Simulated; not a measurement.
# O4F4Sb4, r2SCAN: a self-consistent calculation at fixed positions

Program: an electronic-structure code (development build), plane waves with its own PAW datasets. The cell is strained, with displaced atoms. It was generated, and needn't be a real material.

## Input

Lengths are in Å, energies in eV and positions fractional. Keys for the starting density, mixing and convergence are left out.

```yaml
crystal:
  lattice:
    - [9.042389, 0.036135, 0.018293]
    - [0.016693, 4.147805, -0.007785]
    - [0.011304, -0.010414, 5.502421]
  atoms:
    - { symbol: O, position: [0.09568, 0.747431, 0.091319] }
    - { symbol: O, position: [0.447378, 0.265059, 0.625907] }
    - { symbol: O, position: [0.536445, 0.766589, 0.366972] }
    - { symbol: O, position: [0.964109, 0.263082, 0.93722] }
    - { symbol: F, position: [0.253583, 0.259552, 0.096692] }
    - { symbol: F, position: [0.245081, 0.760826, 0.580436] }
    - { symbol: F, position: [0.768848, 0.236059, 0.470739] }
    - { symbol: F, position: [0.732739, 0.723765, 0.979419] }
    - { symbol: Sb, position: [0.073375, 0.273119, 0.23736] }
    - { symbol: Sb, position: [0.442059, 0.723204, 0.730628] }
    - { symbol: Sb, position: [0.574208, 0.304286, 0.279617] }
    - { symbol: Sb, position: [0.911684, 0.788993, 0.78677] }
kpoints:
  mp_grid: { grid: [2, 4, 3], shift: [0.0, 0.0, 0.0] }
magnetization:
  spin_polarized: false
scf:
  occupations: { method: methfessel_paxton, width: 0.0129 }
  lower_state_search: "off"
hamiltonian:
  pseudopotentials: { kind: paw }
  xc: r2scan
basis:
  ecutwfc: 500
```

## Result

- Free energy: -31508.3637 eV per cell, -2625.6970 eV per atom (its zero depends on the PAW datasets)
- Energy extrapolated to zero smearing: -31508.3637 eV per cell
- Valence electrons: 112
- k-points at the start of the run: 14
- Spin: not polarised

Electrons near each atom are the smooth valence density's integral over a sphere (radii in Å: O 0.95, F 0.96, Sb 1.40). The spheres may overlap, only waves up to 11 Å⁻¹ are summed, and the values aren't ionic charges.

| Atom | Electrons |
|---|---|
| O 1 | 5.62 |
| O 2 | 5.72 |
| O 3 | 5.73 |
| O 4 | 5.75 |
| F 5 | 6.83 |
| F 6 | 6.73 |
| F 7 | 6.71 |
| F 8 | 6.75 |
| Sb 9 | 13.60 |
| Sb 10 | 13.16 |
| Sb 11 | 13.01 |
| Sb 12 | 12.90 |

Long-wave Fourier components of the smooth valence density, as the integral over the cell of the density times exp(-iG·r), in electrons:

| h k l | d, Å | Re | Im |
|---|---|---|---|
| 1 0 0 | 9.042 | -1.65 | -0.37 |
| 0 0 1 | 5.502 | 1.90 | -2.21 |
| 1 0 1 | 4.709 | 18.0 | -1.69 |
| 1 0 -1 | 4.692 | 22.0 | 1.42 |
| 2 0 0 | 4.521 | 17.8 | -2.26 |
| 0 1 0 | 4.148 | -5.18 | 0.17 |
| 1 1 0 | 3.781 | 4.55 | -2.69 |
| 1 -1 0 | 3.759 | 5.49 | 4.16 |
| 2 0 1 | 3.500 | -37.0 | -1.74 |
| 2 0 -1 | 3.486 | 36.2 | -3.52 |
| 0 1 -1 | 3.318 | 31.2 | -1.20 |
| 0 1 1 | 3.306 | -33.8 | 7.62 |
| 1 1 -1 | 3.119 | -14.4 | -4.72 |
| 1 1 1 | 3.114 | -22.3 | 3.08 |

This state isn't known to be the ground state.
